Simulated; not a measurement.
# As3Ge2Fe2, PBE: a self-consistent calculation at fixed positions

Program: an electronic-structure code (development build), plane waves with its own PAW datasets. The cell is a crystal's, with a point defect. It was generated, and needn't be a real material.

## Input

Lengths are in Å, energies in eV and positions fractional. Keys for the starting density, mixing and convergence are left out.

```yaml
crystal:
  lattice:
    - [-0.100386, 5.451149, 0.150756]
    - [5.728337, -0.100386, -0.08937]
    - [2.901848, 2.527151, -5.215868]
  atoms:
    - { symbol: As, position: [0.333874, 0.367545, 0.77593] }
    - { symbol: As, position: [0.615349, 0.176621, 0.252398] }
    - { symbol: As, position: [0.885246, 0.866502, 0.736671] }
    - { symbol: Ge, position: [0.513324, 0.489312, 0.015044] }
    - { symbol: Ge, position: [0.244246, 0.721703, 0.508546] }
    - { symbol: Fe, position: [0.98945, 0.009002, 0.012318] }
    - { symbol: Fe, position: [0.732349, 0.296106, 0.47803] }
kpoints:
  mp_grid: { grid: [4, 4, 4], shift: [0.5, 0.0, 0.0] }
magnetization:
  spin_polarized: false
scf:
  occupations: { method: gaussian, width: 0.2095 }
  lower_state_search: "off"
hamiltonian:
  pseudopotentials: { kind: paw }
  xc: pbe
basis:
  ecutwfc: 420
```

## Result

- Free energy: -32112.1334 eV per cell, -4587.4476 eV per atom (its zero depends on the PAW datasets)
- Energy extrapolated to zero smearing: -32112.0157 eV per cell
- Valence electrons: 105
- k-points at the start of the run: 32
- Spin: not polarised

Electrons near each atom are the smooth valence density's integral over a sphere (radii in Å: As 1.40, Ge 1.40, Fe 1.40). The spheres may overlap, only waves up to 11 Å⁻¹ are summed, and the values aren't ionic charges.

| Atom | Electrons |
|---|---|
| As 1 | 14.47 |
| As 2 | 14.70 |
| As 3 | 14.14 |
| Ge 4 | 13.43 |
| Ge 5 | 13.03 |
| Fe 6 | 15.45 |
| Fe 7 | 15.50 |

Long-wave Fourier components of the smooth valence density, as its integral over the cell times exp(-iG·r), in electrons:

| h k l | d, Å | Re | Im |
|---|---|---|---|
| 0 0 1 | 5.239 | 0.90 | 9.18 |
| 0 1 1 | 5.089 | -8.29 | -7.34 |
| 0 1 0 | 4.959 | 1.60 | -14.6 |
| 1 0 0 | 4.942 | -5.44 | 9.68 |
| 1 0 1 | 4.724 | 14.9 | 10.3 |
| 1 -1 0 | 4.014 | 13.1 | -6.86 |
| 1 1 1 | 3.877 | -11.8 | -9.16 |
| 1 -1 -1 | 3.286 | 49.3 | -26.1 |
| 1 1 0 | 3.144 | 42.6 | 30.3 |
| 1 -1 1 | 3.095 | 36.8 | 32.5 |
| 1 1 2 | 3.090 | 40.7 | -31.5 |
| 0 1 2 | 3.023 | 0.02 | 2.55 |
| 1 0 -1 | 3.016 | -9.41 | -12.5 |
| 0 1 -1 | 2.941 | 16.0 | 2.30 |

This state isn't known to be the ground state.
